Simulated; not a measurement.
# IBrBa2H2, a composed functional: a self-consistent calculation at fixed positions

Program: an electronic-structure code (development build), plane waves with its own PAW datasets. The cell is a crystal's, with a point defect. It was generated, and needn't be a real material.

## Input

Lengths are in Å, energies in eV and positions fractional. Keys for the starting density, mixing and convergence are left out.

```yaml
crystal:
  lattice:
    - [4.763033, 0.007993, -0.00407]
    - [0.007993, 4.777249, -0.006975]
    - [-0.006637, -0.011373, 7.751736]
  atoms:
    - { symbol: I, position: [0.247614, 0.250667, 0.66107] }
    - { symbol: Br, position: [0.75642, 0.758611, 0.348131] }
    - { symbol: Ba, position: [0.257789, 0.242294, 0.2053] }
    - { symbol: Ba, position: [0.7649, 0.773338, 0.79868] }
    - { symbol: H, position: [0.737986, 0.251915, 0.003154] }
    - { symbol: H, position: [0.256754, 0.749016, 0.994306] }
kpoints:
  mp_grid: { grid: [4, 4, 3], shift: [0.0, 0.0, 0.0] }
magnetization:
  spin_polarized: false
scf:
  occupations: { method: gaussian, width: 0.0151 }
  lower_state_search: "off"
hamiltonian:
  pseudopotentials: { kind: paw }
  xc: { exchange: { pbe: 0.12, rpw86: 0.88 }, correlation: pbe }
total_charge: 2
basis:
  ecutwfc: 420
```

## Result

- Free energy: -22419.1464 eV per cell, -3736.5244 eV per atom (its zero depends on the PAW datasets)
- Energy extrapolated to zero smearing: -22419.1457 eV per cell
- Valence electrons: 44
- k-points at the start of the run: 26
- Spin: not polarised

Electrons near each atom are the smooth valence density's integral over a sphere (radii in Å: I 1.40, Br 1.40, Ba 1.40, H 0.66). The spheres may overlap, only waves up to 11 Å⁻¹ are summed, and the values aren't ionic charges.

| Atom | Electrons |
|---|---|
| I 1 | 14.89 |
| Br 2 | 5.84 |
| Ba 3 | 7.20 |
| Ba 4 | 7.22 |
| H 5 | 0.52 |
| H 6 | 0.52 |

Long-wave Fourier components of the smooth valence density, as its integral over the cell times exp(-iG·r), in electrons:

| h k l | d, Å | Re | Im |
|---|---|---|---|
| 0 0 1 | 7.752 | -5.17 | 8.08 |
| 0 1 0 | 4.777 | 1.39 | -8.57 |
| 1 0 0 | 4.763 | 0.57 | -8.52 |
| 0 1 -1 | 4.072 | -3.93 | 3.95 |
| 0 1 1 | 4.062 | 4.29 | 4.46 |
| 1 0 -1 | 4.061 | -4.40 | 3.48 |
| 1 0 1 | 4.055 | 3.95 | 4.95 |
| 0 0 2 | 3.876 | -13.4 | -6.76 |
| 1 1 0 | 3.379 | -21.1 | 1.21 |
| 1 -1 0 | 3.367 | 21.1 | 0.05 |
| 1 1 -1 | 3.101 | 6.99 | 6.37 |
| 1 1 1 | 3.094 | 6.01 | -6.01 |
| 1 -1 1 | 3.090 | -7.12 | 6.09 |
| 1 -1 -1 | 3.087 | -5.81 | -6.48 |

This state isn't known to be the ground state.
